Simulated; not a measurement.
# As2Ag2Sr, PBE: a self-consistent calculation at fixed positions

Program: an electronic-structure code (development build), plane waves with its own PAW datasets. The cell is a known structure type with other elements put in, at an estimated volume. It was generated, and needn't be a real material.

## Input

Lengths are in Å, energies in eV and positions fractional. Keys for the starting density, mixing and convergence are left out.

```yaml
crystal:
  lattice:
    - [0.0, 4.507402, 0.0]
    - [4.507402, 0.0, 0.0]
    - [2.253701, 2.253701, -5.392417]
  atoms:
    - { symbol: As, position: [0.389, 0.389, 0.222] }
    - { symbol: As, position: [0.611, 0.611, 0.778] }
    - { symbol: Ag, position: [0.75, 0.25, 0.5] }
    - { symbol: Ag, position: [0.25, 0.75, 0.5] }
    - { symbol: Sr, position: [0.0, 0.0, 0.0] }
kpoints:
  mp_grid: { grid: [4, 4, 4], shift: [0.0, 0.0, 0.0] }
magnetization:
  spin_polarized: false
scf:
  occupations: { method: tetrahedron }
  lower_state_search: "off"
hamiltonian:
  pseudopotentials: { kind: paw }
  xc: pbe
basis:
  ecutwfc: 420
```

## Result

- Free energy: -28439.6753 eV per cell, -5687.9351 eV per atom (its zero depends on the PAW datasets)
- Valence electrons: 78
- k-points at the start of the run: 13
- Spin: not polarised

Electrons near each atom are the smooth valence density's integral over a sphere (radii in Å: As 1.40, Ag 1.40, Sr 1.40). The spheres may overlap, only waves up to 11 Å⁻¹ are summed, and the values aren't ionic charges.

| Atom | Electrons |
|---|---|
| As 1 | 14.16 |
| As 2 | 14.16 |
| Ag 3 | 18.10 |
| Ag 4 | 18.10 |
| Sr 5 | 8.00 |

Long-wave Fourier components of the smooth valence density, as its integral over the cell times exp(-iG·r), in electrons:

| h k l | d, Å | Re | Im |
|---|---|---|---|
| 0 0 1 | 5.392 | -21.1 | 0.00 |
| 0 1 0 | 4.159 | -12.1 | 0.00 |
| 0 1 1 | 4.159 | -12.1 | 0.00 |
| 1 0 0 | 4.159 | -12.1 | 0.00 |
| 1 0 1 | 4.159 | -12.1 | 0.00 |
| 1 1 1 | 3.187 | -0.59 | 0.00 |
| 1 -1 0 | 3.187 | -0.59 | 0.00 |
| 0 1 2 | 2.811 | 13.8 | 0.00 |
| 0 1 -1 | 2.811 | 13.8 | 0.00 |
| 1 0 2 | 2.811 | 13.8 | 0.00 |
| 1 0 -1 | 2.811 | 13.8 | 0.00 |
| 1 1 0 | 2.744 | 31.0 | 0.00 |
| 1 1 2 | 2.744 | 31.0 | 0.00 |
| 1 -1 1 | 2.744 | 31.0 | 0.00 |

This state isn't known to be the ground state.
